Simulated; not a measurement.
# Ca2H2Sc2, PBE: a self-consistent calculation at fixed positions

Program: an electronic-structure code (development build), plane waves with its own PAW datasets. The cell is a known structure type with other elements put in, then strained and with its atoms displaced. It was generated, and needn't be a real material.

## Input

Lengths are in Å, energies in eV and positions fractional. Keys for the starting density, mixing and convergence are left out.

```yaml
crystal:
  lattice:
    - [3.748571, -0.013688, -0.042266]
    - [-0.013688, 3.739812, 0.003157]
    - [-0.081708, 0.006103, 7.258396]
  atoms:
    - { symbol: Ca, position: [0.968755, 0.553265, 0.13809] }
    - { symbol: Ca, position: [0.515277, 0.057388, 0.842648] }
    - { symbol: H, position: [0.979807, 0.978891, 0.954245] }
    - { symbol: H, position: [0.584355, 0.414469, 0.973136] }
    - { symbol: Sc, position: [0.980507, 0.456288, 0.676088] }
    - { symbol: Sc, position: [0.480062, 0.028805, 0.277475] }
kpoints:
  mp_grid: { grid: [5, 5, 3], shift: [0.0, 0.0, 0.0] }
magnetization:
  spin_polarized: false
scf:
  occupations: { method: fermi_dirac }
  lower_state_search: "off"
hamiltonian:
  pseudopotentials: { kind: paw }
  xc: pbe
basis:
  ecutwfc: 420
```

## Result

- Free energy: -7932.0811 eV per cell, -1322.0135 eV per atom (its zero depends on the PAW datasets)
- Energy extrapolated to zero smearing: -7931.9574 eV per cell
- Valence electrons: 44
- k-points at the start of the run: 38
- Spin: not polarised

Electrons near each atom are the smooth valence density's integral over a sphere (radii in Å: Ca 1.40, H 0.66, Sc 1.40). The spheres may overlap, only waves up to 11 Å⁻¹ are summed, and the values aren't ionic charges.

| Atom | Electrons |
|---|---|
| Ca 1 | 8.90 |
| Ca 2 | 9.08 |
| H 3 | 0.68 |
| H 4 | 0.74 |
| Sc 5 | 9.51 |
| Sc 6 | 9.56 |

Long-wave Fourier components of the smooth valence density, as its integral over the cell times exp(-iG·r), in electrons:

| h k l | d, Å | Re | Im |
|---|---|---|---|
| 0 0 1 | 7.257 | 6.34 | 0.17 |
| 1 0 0 | 3.748 | -0.04 | 2.53 |
| 0 1 0 | 3.740 | 0.20 | -3.83 |
| 0 0 2 | 3.628 | -13.3 | -3.06 |
| 1 0 -1 | 3.361 | -0.01 | -1.73 |
| 0 1 1 | 3.326 | 5.04 | -2.32 |
| 0 1 -1 | 3.322 | -2.51 | 3.98 |
| 1 0 1 | 3.300 | -2.54 | 4.51 |
| 1 -1 0 | 2.657 | -19.1 | -5.36 |
| 1 1 0 | 2.638 | -18.8 | 1.23 |
| 1 0 -2 | 2.637 | 1.96 | 15.9 |
| 0 1 2 | 2.606 | -0.63 | 17.2 |
| 0 1 -2 | 2.602 | -5.43 | -13.2 |
| 1 0 2 | 2.578 | 4.13 | -14.9 |

This state isn't known to be the ground state.
